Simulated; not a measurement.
# Se6Gd2Ba2Au2, a composed functional: a self-consistent calculation at fixed positions

Program: an electronic-structure code (development build), plane waves with its own PAW datasets. The cell is a slab in vacuum. It was generated, and needn't be a real material.

## Input

Lengths are in Å, energies in eV and positions fractional. Keys for the starting density, mixing and convergence are left out.

```yaml
crystal:
  lattice:
    - [10.58933, 0.0, 0.0]
    - [-0.277181, 9.159049, 0.0]
    - [0.0, 0.0, 19.58915635]
  atoms:
    - { symbol: Se, position: [0.924754, 0.170246, 0.48028425] }
    - { symbol: Se, position: [0.431744, 0.524966, 0.52196654] }
    - { symbol: Se, position: [0.06237, 0.543257, 0.5248988] }
    - { symbol: Se, position: [0.547214, 0.180368, 0.4899971] }
    - { symbol: Gd, position: [0.985546, 0.871588, 0.50615672] }
    - { symbol: Gd, position: [0.504974, 0.838844, 0.50989572] }
    - { symbol: Ba, position: [0.742285, 0.410837, 0.47507876] }
    - { symbol: Ba, position: [0.259221, 0.262098, 0.5463718] }
    - { symbol: Se, position: [0.736175, 0.763653, 0.48793968] }
    - { symbol: Se, position: [0.214169, 0.917935, 0.53861209] }
    - { symbol: Au, position: [0.713351, 0.051945, 0.43391353] }
    - { symbol: Au, position: [0.250075, 0.649211, 0.56608647] }
kpoints:
  mp_grid: { grid: [2, 2, 1], shift: [0.0, 0.5, 0.0] }
magnetization:
  spin_polarized: false
scf:
  occupations: { method: fermi_dirac }
  lower_state_search: "off"
hamiltonian:
  pseudopotentials: { kind: paw }
  xc: { exchange: { b88: 0.34, pbe: 0.66 }, correlation: pbesol }
efield:
  axis: 3
  dipole_correction: true
  amplitude: -0.281
basis:
  ecutwfc: 420
```

## Result

- Free energy: -89877.0899 eV per cell, -7489.7575 eV per atom (its zero depends on the PAW datasets)
- Energy extrapolated to zero smearing: -89876.2048 eV per cell
- Valence electrons: 190
- k-points at the start of the run: 2
- Spin: not polarised

Electrons near each atom are the smooth valence density's integral over a sphere (radii in Å: Se 1.40, Gd 1.40, Ba 1.40, Au 1.40). The spheres may overlap, only waves up to 11 Å⁻¹ are summed, and the values aren't ionic charges.

| Atom | Electrons |
|---|---|
| Se 1 | 15.02 |
| Se 2 | 15.09 |
| Se 3 | 15.09 |
| Se 4 | 15.11 |
| Gd 5 | 15.88 |
| Gd 6 | 15.83 |
| Ba 7 | 7.38 |
| Ba 8 | 7.34 |
| Se 9 | 15.13 |
| Se 10 | 15.18 |
| Au 11 | 17.83 |
| Au 12 | 18.01 |

Long-wave Fourier components of the smooth valence density, as its integral over the cell times exp(-iG·r), in electrons:

| h k l | d, Å | Re | Im |
|---|---|---|---|
| 0 0 1 | 19.589 | -183 | 7.48 |
| 1 0 0 | 10.585 | -3.78 | 1.12 |
| 0 0 2 | 9.795 | 162 | -13.8 |
| 1 0 1 | 9.312 | 29.2 | -0.23 |
| 1 0 -1 | 9.312 | -22.1 | -3.56 |
| 0 1 0 | 9.159 | 17.3 | 23.7 |
| 0 1 1 | 8.297 | -28.6 | -34.8 |
| 0 1 -1 | 8.297 | -4.55 | -11.1 |
| 1 0 2 | 7.189 | -49.4 | 1.09 |
| 1 0 -2 | 7.189 | 43.5 | 6.89 |
| 1 -1 0 | 7.032 | -16.8 | 23.8 |
| 1 1 0 | 6.825 | 21.4 | 29.9 |
| 0 1 2 | 6.690 | 36.5 | 41.9 |
| 0 1 -2 | 6.690 | -7.28 | -0.36 |

This state isn't known to be the ground state.
